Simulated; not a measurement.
# Hf2B2F8, PBE: a self-consistent calculation at fixed positions

Program: an electronic-structure code (development build), plane waves with its own PAW datasets. The cell is a known structure type with other elements put in, then strained and with its atoms displaced. It was generated, and needn't be a real material.

## Input

Lengths are in Å, energies in eV and positions fractional. Keys for the starting density, mixing and convergence are left out.

```yaml
crystal:
  lattice:
    - [-3.239964, 3.278626, 2.810953]
    - [3.319889, -3.302119, 2.924938]
    - [3.170393, 3.232548, -2.836846]
  atoms:
    - { symbol: Hf, position: [0.872035, 0.123571, 0.754269] }
    - { symbol: Hf, position: [0.13173, 0.858892, 0.249518] }
    - { symbol: B, position: [0.334992, 0.637119, 0.751162] }
    - { symbol: B, position: [0.60719, 0.373567, 0.233733] }
    - { symbol: F, position: [0.236075, 0.180128, 0.064931] }
    - { symbol: F, position: [0.208324, 0.665891, 0.938807] }
    - { symbol: F, position: [0.633651, 0.177714, 0.458148] }
    - { symbol: F, position: [0.206168, 0.266718, 0.571406] }
    - { symbol: F, position: [0.745677, 0.837673, 0.951091] }
    - { symbol: F, position: [0.793309, 0.703981, 0.424764] }
    - { symbol: F, position: [0.39448, 0.817583, 0.596593] }
    - { symbol: F, position: [0.805765, 0.358319, 0.077571] }
kpoints:
  mp_grid: { grid: [4, 4, 4], shift: [0.5, 0.5, 0.5] }
magnetization:
  spin_polarized: false
scf:
  occupations: { method: fermi_dirac }
  lower_state_search: "off"
hamiltonian:
  pseudopotentials: { kind: paw }
  xc: pbe
basis:
  ecutwfc: 420
```

## Result

- Free energy: -38210.5021 eV per cell, -3184.2085 eV per atom (its zero depends on the PAW datasets)
- Energy extrapolated to zero smearing: -38210.3400 eV per cell
- Valence electrons: 114
- k-points at the start of the run: 32
- Spin: not polarised

Electrons near each atom are the smooth valence density's integral over a sphere (radii in Å: Hf 1.40, B 1.15, F 0.96). The spheres may overlap, only waves up to 11 Å⁻¹ are summed, and the values aren't ionic charges.

| Atom | Electrons |
|---|---|
| Hf 1 | 24.69 |
| Hf 2 | 24.53 |
| B 3 | 4.45 |
| B 4 | 3.88 |
| F 5 | 6.85 |
| F 6 | 6.96 |
| F 7 | 6.84 |
| F 8 | 6.78 |
| F 9 | 6.80 |
| F 10 | 6.85 |
| F 11 | 6.90 |
| F 12 | 6.85 |

Long-wave Fourier components of the smooth valence density, as its integral over the cell times exp(-iG·r), in electrons:

| h k l | d, Å | Re | Im |
|---|---|---|---|
| 1 -1 0 | 4.645 | -4.92 | 1.19 |
| 0 0 1 | 4.547 | 1.43 | 0.57 |
| 0 1 0 | 4.356 | 27.3 | 1.49 |
| 0 1 -1 | 4.319 | -23.9 | -2.33 |
| 1 0 0 | 4.287 | 24.6 | -0.12 |
| 1 0 -1 | 4.239 | 27.2 | 0.58 |
| 1 -1 1 | 3.255 | -46.0 | 1.84 |
| 1 -1 -1 | 3.244 | 46.1 | 0.84 |
| 1 1 -1 | 2.867 | 4.68 | -0.86 |
| 1 -2 0 | 2.638 | -14.2 | 6.65 |
| 1 -2 1 | 2.633 | -6.12 | 5.04 |
| 0 1 1 | 2.595 | 13.5 | 3.73 |
| 2 -1 0 | 2.592 | -11.6 | -0.53 |
| 1 0 1 | 2.583 | -6.96 | -2.16 |

This state isn't known to be the ground state.
